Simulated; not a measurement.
# Be4C2, r2SCAN: a self-consistent calculation at fixed positions

Program: an electronic-structure code (development build), plane waves with its own PAW datasets. The cell is strained, with displaced atoms. It was generated, and needn't be a real material.

## Input

Lengths are in Å, energies in eV and positions fractional. Keys for the starting density, mixing and convergence are left out.

```yaml
crystal:
  lattice:
    - [-4.419872, 2.074124, 2.324502]
    - [2.070459, -0.016796, 2.062344]
    - [2.174891, 2.12526, -0.121227]
  atoms:
    - { symbol: Be, position: [0.125289, 0.37507, 0.383846] }
    - { symbol: Be, position: [0.626342, 0.884386, 0.876091] }
    - { symbol: Be, position: [0.379159, 0.127981, 0.123847] }
    - { symbol: Be, position: [0.863741, 0.653255, 0.609113] }
    - { symbol: C, position: [0.985823, 0.005175, 0.995299] }
    - { symbol: C, position: [0.497123, 0.506993, 0.499072] }
kpoints:
  mp_grid: { grid: [4, 7, 7], shift: [0.5, 0.0, 0.0] }
magnetization:
  spin_polarized: false
scf:
  occupations: { method: fermi_dirac }
  lower_state_search: "off"
hamiltonian:
  pseudopotentials: { kind: paw }
  xc: r2scan
basis:
  ecutwfc: 500
```

## Result

- Free energy: -878.0396 eV per cell, -146.3399 eV per atom (its zero depends on the PAW datasets)
- Energy extrapolated to zero smearing: -878.0396 eV per cell
- Valence electrons: 16
- k-points at the start of the run: 98
- Spin: not polarised

Electrons near each atom are the smooth valence density's integral over a sphere (radii in Å: Be 1.31, C 1.06). The spheres may overlap, only waves up to 11 Å⁻¹ are summed, and the values aren't ionic charges.

| Atom | Electrons |
|---|---|
| Be 1 | 3.15 |
| Be 2 | 3.38 |
| Be 3 | 3.22 |
| Be 4 | 3.34 |
| C 5 | 4.24 |
| C 6 | 4.28 |

Long-wave Fourier components of the smooth valence density, as the integral over the cell of the density times exp(-iG·r), in electrons:

| h k l | d, Å | Re | Im |
|---|---|---|---|
| 1 0 0 | 5.045 | -0.08 | 0.35 |
| 0 0 1 | 2.602 | -0.04 | 0.05 |
| 1 0 -1 | 2.576 | 4.29 | 0.16 |
| 0 1 0 | 2.546 | 0.06 | 0.07 |
| 1 -1 -1 | 2.538 | -0.05 | 0.03 |
| 2 0 0 | 2.522 | 4.09 | 0.46 |
| 1 -1 0 | 2.418 | 3.86 | 0.36 |
| 0 1 1 | 2.392 | 3.73 | -0.07 |
| 2 -1 -1 | 2.160 | 2.33 | 0.36 |
| 1 1 0 | 2.151 | 2.35 | 0.11 |
| 1 0 1 | 2.116 | 2.28 | 0.21 |
| 2 0 -1 | 2.075 | -0.04 | 0.19 |
| 2 -1 0 | 1.937 | 0.00 | 0.18 |
| 1 1 1 | 1.914 | -0.03 | 0.14 |

This state isn't known to be the ground state.
